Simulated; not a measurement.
# Ni2Sb2Mn2, PBE: a self-consistent calculation at fixed positions

Program: an electronic-structure code (development build), plane waves with its own PAW datasets. The cell is disordered. It was generated, and needn't be a real material.

## Input

Lengths are in Å, energies in eV and positions fractional. Keys for the starting density, mixing and convergence are left out.

```yaml
crystal:
  lattice:
    - [4.460198, -0.625977, -0.334268]
    - [-0.216684, 5.27954, -0.114124]
    - [-0.530706, 0.622091, 4.605421]
  atoms:
    - { symbol: Ni, position: [0.686359, 0.985252, 0.155345] }
    - { symbol: Ni, position: [0.798251, 0.448157, 0.565889] }
    - { symbol: Sb, position: [0.074574, 0.033902, 0.722751] }
    - { symbol: Sb, position: [0.148237, 0.73426, 0.232019] }
    - { symbol: Mn, position: [0.283518, 0.254661, 0.237127] }
    - { symbol: Mn, position: [0.394355, 0.613415, 0.795187] }
kpoints:
  mp_grid: { grid: [4, 4, 4], shift: [0.5, 0.5, 0.0] }
magnetization:
  spin_polarized: false
scf:
  occupations: { method: fermi_dirac }
  lower_state_search: "off"
hamiltonian:
  pseudopotentials: { kind: paw }
  xc: pbe
basis:
  ecutwfc: 420
```

## Result

- Free energy: -32441.3394 eV per cell, -5406.8899 eV per atom (its zero depends on the PAW datasets)
- Energy extrapolated to zero smearing: -32441.1323 eV per cell
- Valence electrons: 96
- k-points at the start of the run: 32
- Spin: not polarised

Electrons near each atom are the smooth valence density's integral over a sphere (radii in Å: Ni 1.38, Sb 1.40, Mn 1.40). The spheres may overlap, only waves up to 11 Å⁻¹ are summed, and the values aren't ionic charges.

| Atom | Electrons |
|---|---|
| Ni 1 | 17.48 |
| Ni 2 | 17.38 |
| Sb 3 | 13.19 |
| Sb 4 | 13.36 |
| Mn 5 | 14.45 |
| Mn 6 | 14.32 |

Long-wave Fourier components of the smooth valence density, as its integral over the cell times exp(-iG·r), in electrons:

| h k l | d, Å | Re | Im |
|---|---|---|---|
| 0 1 0 | 5.183 | 1.19 | 1.30 |
| 0 0 1 | 4.564 | -1.72 | -7.31 |
| 1 0 0 | 4.366 | 3.00 | -4.72 |
| 1 -1 0 | 3.635 | 1.50 | 3.53 |
| 0 1 1 | 3.576 | 13.1 | -7.27 |
| 1 0 -1 | 3.499 | -8.37 | -11.3 |
| 0 1 -1 | 3.292 | 19.7 | 22.1 |
| 1 -1 -1 | 3.196 | 3.10 | 12.2 |
| 1 1 0 | 3.106 | 7.84 | 0.79 |
| 1 0 1 | 2.896 | -11.5 | -4.65 |
| 1 1 -1 | 2.673 | -29.5 | -4.36 |
| 0 2 0 | 2.592 | 13.8 | -3.54 |
| 1 -1 1 | 2.586 | 5.30 | 24.9 |
| 1 1 1 | 2.474 | 23.9 | 41.2 |

This state isn't known to be the ground state.
